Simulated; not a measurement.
# Al2Bi2K3, r2SCAN: a self-consistent calculation at fixed positions

Program: an electronic-structure code (development build), plane waves with its own PAW datasets. The cell is a known structure type with other elements put in, at an estimated volume. It was generated, and needn't be a real material.

## Input

Lengths are in Å, energies in eV and positions fractional. Keys for the starting density, mixing and convergence are left out.

```yaml
crystal:
  lattice:
    - [0.0, 0.0, 5.326384]
    - [4.678663, 0.0, 0.0]
    - [2.339331, 10.507132, -2.663192]
  atoms:
    - { symbol: Al, position: [0.4378, 0.0622, 0.8756] }
    - { symbol: Al, position: [0.5622, 0.9378, 0.1244] }
    - { symbol: Bi, position: [0.3629, 0.6371, 0.7258] }
    - { symbol: Bi, position: [0.6371, 0.3629, 0.2742] }
    - { symbol: K, position: [0.0, 0.5, 0.0] }
    - { symbol: K, position: [0.1829, 0.8171, 0.3658] }
    - { symbol: K, position: [0.8171, 0.1829, 0.6342] }
kpoints:
  mp_grid: { grid: [4, 4, 2], shift: [0.0, 0.5, 0.5] }
magnetization:
  spin_polarized: false
scf:
  occupations: { method: fermi_dirac, width: 0.1325 }
  lower_state_search: "off"
hamiltonian:
  pseudopotentials: { kind: paw }
  xc: r2scan
basis:
  ecutwfc: 500
```

## Result

- Free energy: -30532.7443 eV per cell, -4361.8206 eV per atom (its zero depends on the PAW datasets)
- Energy extrapolated to zero smearing: -30532.7066 eV per cell
- Valence electrons: 63
- k-points at the start of the run: 16
- Spin: not polarised

Electrons near each atom are the smooth valence density's integral over a sphere (radii in Å: Al 1.40, Bi 1.40, K 1.40). The spheres may overlap, only waves up to 11 Å⁻¹ are summed, and the values aren't ionic charges.

| Atom | Electrons |
|---|---|
| Al 1 | 1.87 |
| Al 2 | 1.87 |
| Bi 3 | 12.94 |
| Bi 4 | 12.94 |
| K 5 | 7.83 |
| K 6 | 7.83 |
| K 7 | 7.83 |

Long-wave Fourier components of the smooth valence density, as its integral over the cell times exp(-iG·r), in electrons:

| h k l | d, Å | Re | Im |
|---|---|---|---|
| 0 0 1 | 10.507 | -3.26 | 0.00 |
| 0 0 2 | 5.254 | -17.4 | 0.00 |
| 1 0 0 | 5.163 | -5.84 | 0.00 |
| 1 0 -1 | 5.163 | -5.84 | 0.00 |
| 0 1 0 | 4.567 | -13.2 | 0.00 |
| 0 1 1 | 4.567 | -13.2 | 0.00 |
| 1 0 1 | 4.240 | 11.3 | 0.00 |
| 1 0 -2 | 4.240 | 11.3 | 0.00 |
| 0 1 2 | 3.891 | 0.41 | 0.00 |
| 0 1 -1 | 3.891 | 0.41 | 0.00 |
| 1 1 0 | 3.515 | 22.6 | 0.00 |
| 1 -1 -1 | 3.515 | 22.6 | 0.00 |
| 0 0 3 | 3.502 | 22.3 | 0.00 |
| 1 1 -1 | 3.333 | -16.6 | 0.00 |

This state isn't known to be the ground state.
